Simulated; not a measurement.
# F4Cu4, r2SCAN: a self-consistent calculation at fixed positions

Program: an electronic-structure code (development build), plane waves with its own PAW datasets. The cell is a known structure type with other elements put in, at an estimated volume. It was generated, and needn't be a real material.

## Input

Lengths are in Å, energies in eV and positions fractional. Keys for the starting density, mixing and convergence are left out.

```yaml
crystal:
  lattice:
    - [4.3500204, 0.0, 0.0]
    - [0.0, 5.11619089, 0.0]
    - [0.0, 0.0, 4.35572573]
  atoms:
    - { symbol: F, position: [0.25, 0.86, 0.67] }
    - { symbol: F, position: [0.75, 0.86, 0.33] }
    - { symbol: Cu, position: [0.25, 0.4877, 0.7348] }
    - { symbol: Cu, position: [0.75, 0.4877, 0.2652] }
    - { symbol: Cu, position: [0.25, 0.0, 0.2425] }
    - { symbol: Cu, position: [0.75, 0.0, 0.7575] }
    - { symbol: F, position: [0.25, 0.52, 0.2] }
    - { symbol: F, position: [0.75, 0.52, 0.8] }
kpoints:
  mp_grid: { grid: [4, 4, 4], shift: [0.0, 0.0, 0.5] }
magnetization:
  spin_polarized: true
scf:
  occupations: { method: methfessel_paxton, width: 0.0192 }
hamiltonian:
  pseudopotentials: { kind: paw }
  xc: r2scan
basis:
  ecutwfc: 500
```

## Result

- Free energy: -29759.2808 eV per cell, -3719.9101 eV per atom (its zero depends on the PAW datasets)
- Energy extrapolated to zero smearing: -29759.2807 eV per cell
- Valence electrons: 104
- k-points at the start of the run: 18
- Spin: collinear
- Total spin moment of the cell: about 0.6 μB

Electrons near each atom are the smooth valence density's integral over a sphere (radii in Å: F 0.96, Cu 1.40). The spheres may overlap, only waves up to 11 Å⁻¹ are summed, and the values aren't ionic charges. The spin moments are the program's own, from other spheres that don't overlap.

| Atom | Electrons | Spin moment, μB |
|---|---|---|
| F 1 | 6.74 | 0.01 |
| F 2 | 6.74 | 0.01 |
| Cu 3 | 18.48 | 0.19 |
| Cu 4 | 18.48 | 0.19 |
| Cu 5 | 18.18 | 0.03 |
| Cu 6 | 18.18 | 0.03 |
| F 7 | 6.72 | 0.04 |
| F 8 | 6.72 | 0.04 |

Long-wave Fourier components of the smooth valence density, as its integral over the cell times exp(-iG·r), in electrons:

| h k l | d, Å | Re | Im |
|---|---|---|---|
| 0 1 0 | 5.116 | -4.40 | 8.87 |
| 0 0 1 | 4.356 | -3.76 | 0.00 |
| 0 1 1 | 3.317 | -2.70 | -3.58 |
| 0 1 -1 | 3.317 | -2.70 | -3.58 |
| 1 0 1 | 3.078 | -0.95 | 0.00 |
| 1 0 -1 | 3.078 | 0.95 | 0.00 |
| 1 1 1 | 2.637 | -39.4 | 3.52 |
| 1 1 -1 | 2.637 | 39.4 | -3.52 |
| 1 -1 1 | 2.637 | -39.4 | -3.52 |
| 1 -1 -1 | 2.637 | 39.4 | 3.52 |
| 0 2 0 | 2.558 | 61.4 | 11.4 |
| 0 2 1 | 2.206 | 2.29 | -5.18 |
| 0 2 -1 | 2.206 | 2.29 | -5.18 |
| 0 0 2 | 2.178 | -60.3 | 0.00 |

This state isn't known to be the ground state.
